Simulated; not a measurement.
# Au6Na, a composed functional: a self-consistent calculation at fixed positions

Program: an electronic-structure code (development build), plane waves with its own PAW datasets. The system is an isolated atom, molecule or cluster in a periodic box.

## Input

Lengths are in Å, energies in eV and positions fractional. Keys for the starting density, mixing and convergence are left out.

```yaml
crystal:
  lattice:
    - [14.042667, 0.0, 0.0]
    - [0.0, 14.312428, 0.0]
    - [0.0, 0.0, 14.847719]
  atoms:
    - { symbol: Au, position: [0.675631222, 0.501080355, 0.428078968], spin: 0.1429 }
    - { symbol: Au, position: [0.484951976, 0.676814205, 0.590862712], spin: 0.1429 }
    - { symbol: Na, position: [0.477466472, 0.473676038, 0.517706572], spin: 0.1429 }
    - { symbol: Au, position: [0.514344986, 0.450667314, 0.313171125], spin: 0.1429 }
    - { symbol: Au, position: [0.566610572, 0.396725314, 0.686828875], spin: 0.1429 }
    - { symbol: Au, position: [0.331474202, 0.323185795, 0.516639996], spin: 0.1429 }
    - { symbol: Au, position: [0.324368778, 0.625358789, 0.474913248], spin: 0.1429 }
kpoints:
  mp_grid: { grid: [1, 1, 1], shift: [0.0, 0.0, 0.0] }
magnetization:
  spin_polarized: true
scf:
  occupations: { method: gaussian, width: 0.0377 }
hamiltonian:
  pseudopotentials: { kind: paw }
  xc:
    exchange: { pbe: { weight: 1.0, kappa: 1.276, mu: 0.2507 } }
    correlation: pbe
basis:
  ecutwfc: 420
```

## Result

- Free energy: -80756.8491 eV per cell, -11536.6927 eV per atom (its zero depends on the PAW datasets)
- Energy extrapolated to zero smearing: -80756.8491 eV per cell
- Valence electrons: 123
- k-points at the start of the run: 1
- Spin: collinear
- Total spin moment of the cell: about 1.0 μB

Electrons near each atom are the smooth valence density's integral over a sphere (radii in Å: Au 1.40, Na 1.40). The spheres may overlap, only waves up to 11 Å⁻¹ are summed, and the values aren't ionic charges. The spin moments are the program's own, from other spheres that don't overlap.

| Atom | Electrons | Spin moment, μB |
|---|---|---|
| Au 1 | 17.58 | 0.04 |
| Au 2 | 17.58 | 0.04 |
| Na 3 | 8.23 | 0.01 |
| Au 4 | 17.58 | 0.04 |
| Au 5 | 17.60 | 0.15 |
| Au 6 | 17.61 | 0.13 |
| Au 7 | 17.58 | 0.04 |

Long-wave Fourier components of the smooth valence density, as its integral over the cell times exp(-iG·r), in electrons:

| h k l | d, Å | Re | Im |
|---|---|---|---|
| 0 0 1 | 14.848 | -92.4 | 2.01 |
| 0 1 0 | 14.312 | -89.2 | -5.18 |
| 1 0 0 | 14.043 | -88.4 | -9.98 |
| 0 1 1 | 10.305 | 64.7 | 3.89 |
| 0 1 -1 | 10.305 | 64.3 | -8.74 |
| 1 0 1 | 10.202 | 63.5 | 11.0 |
| 1 0 -1 | 10.202 | 59.4 | 21.8 |
| 1 1 0 | 10.024 | 68.1 | -0.32 |
| 1 -1 0 | 10.024 | 61.2 | -6.13 |
| 1 1 1 | 8.308 | -43.2 | 0.15 |
| 1 1 -1 | 8.308 | -43.0 | 2.44 |
| 1 -1 1 | 8.308 | -47.9 | -10.2 |
| 1 -1 -1 | 8.308 | -37.7 | -2.96 |
| 0 0 2 | 7.424 | 35.3 | -2.23 |

This state isn't known to be the ground state.
